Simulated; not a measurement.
# O6La2Mo, a composed functional: a self-consistent calculation at fixed positions

Program: an electronic-structure code (development build), plane waves with its own PAW datasets. The cell is strained, with displaced atoms. It was generated, and needn't be a real material.

## Input

Lengths are in Å, energies in eV and positions fractional. Keys for the starting density, mixing and convergence are left out.

```yaml
crystal:
  lattice:
    - [-0.000835, 4.107156, 0.001116]
    - [4.105936, -0.000835, -7.0e-06]
    - [2.052564, 2.050979, -8.030236]
  atoms:
    - { symbol: O, position: [0.300593, 0.273932, 0.896941] }
    - { symbol: O, position: [0.663413, 0.168992, 0.124498] }
    - { symbol: O, position: [0.836958, 0.854023, 0.865386] }
    - { symbol: O, position: [0.185956, 0.641329, 0.122378] }
    - { symbol: O, position: [0.730807, 0.21184, 0.481692] }
    - { symbol: O, position: [0.278477, 0.736569, 0.509557] }
    - { symbol: La, position: [0.18212, 0.162042, 0.66147] }
    - { symbol: La, position: [0.833172, 0.809553, 0.340569] }
    - { symbol: Mo, position: [0.539268, 0.51012, 0.002708] }
kpoints:
  mp_grid: { grid: [5, 5, 3], shift: [0.0, 0.0, 0.0] }
magnetization:
  spin_polarized: false
scf:
  occupations: { method: fermi_dirac }
  lower_state_search: "off"
hamiltonian:
  pseudopotentials: { kind: paw }
  xc:
    exchange: { pbe: { weight: 1.0, kappa: 0.836, mu: 0.1768 } }
    correlation: lda
basis:
  ecutwfc: 420
```

## Result

- Free energy: -20959.5653 eV per cell, -2328.8406 eV per atom (its zero depends on the PAW datasets)
- Energy extrapolated to zero smearing: -20959.5651 eV per cell
- Valence electrons: 72
- k-points at the start of the run: 38
- Spin: not polarised

Electrons near each atom are the smooth valence density's integral over a sphere (radii in Å: O 0.95, La 1.40, Mo 1.40). The spheres may overlap, only waves up to 11 Å⁻¹ are summed, and the values aren't ionic charges.

| Atom | Electrons |
|---|---|
| O 1 | 5.69 |
| O 2 | 5.88 |
| O 3 | 5.82 |
| O 4 | 5.83 |
| O 5 | 5.72 |
| O 6 | 5.71 |
| La 7 | 8.46 |
| La 8 | 8.39 |
| Mo 9 | 14.33 |

Long-wave Fourier components of the smooth valence density, as its integral over the cell times exp(-iG·r), in electrons:

| h k l | d, Å | Re | Im |
|---|---|---|---|
| 0 0 1 | 8.031 | 7.62 | -0.71 |
| 0 0 2 | 4.015 | 15.9 | 0.16 |
| 1 0 0 | 3.980 | -4.80 | 1.16 |
| 1 0 1 | 3.979 | -1.01 | 2.33 |
| 0 1 1 | 3.978 | -4.41 | 1.65 |
| 0 1 0 | 3.978 | -1.61 | -0.37 |
| 1 0 -1 | 3.260 | -16.1 | -0.39 |
| 0 1 2 | 3.258 | -15.4 | 1.80 |
| 0 1 -1 | 3.258 | -16.0 | -4.25 |
| 1 0 2 | 3.258 | -20.9 | 2.49 |
| 1 -1 0 | 2.904 | 6.15 | 0.14 |
| 1 1 1 | 2.903 | 6.07 | -0.09 |
| 1 -1 -1 | 2.732 | 11.0 | -13.7 |
| 1 -1 1 | 2.731 | 12.4 | 9.87 |

This state isn't known to be the ground state.
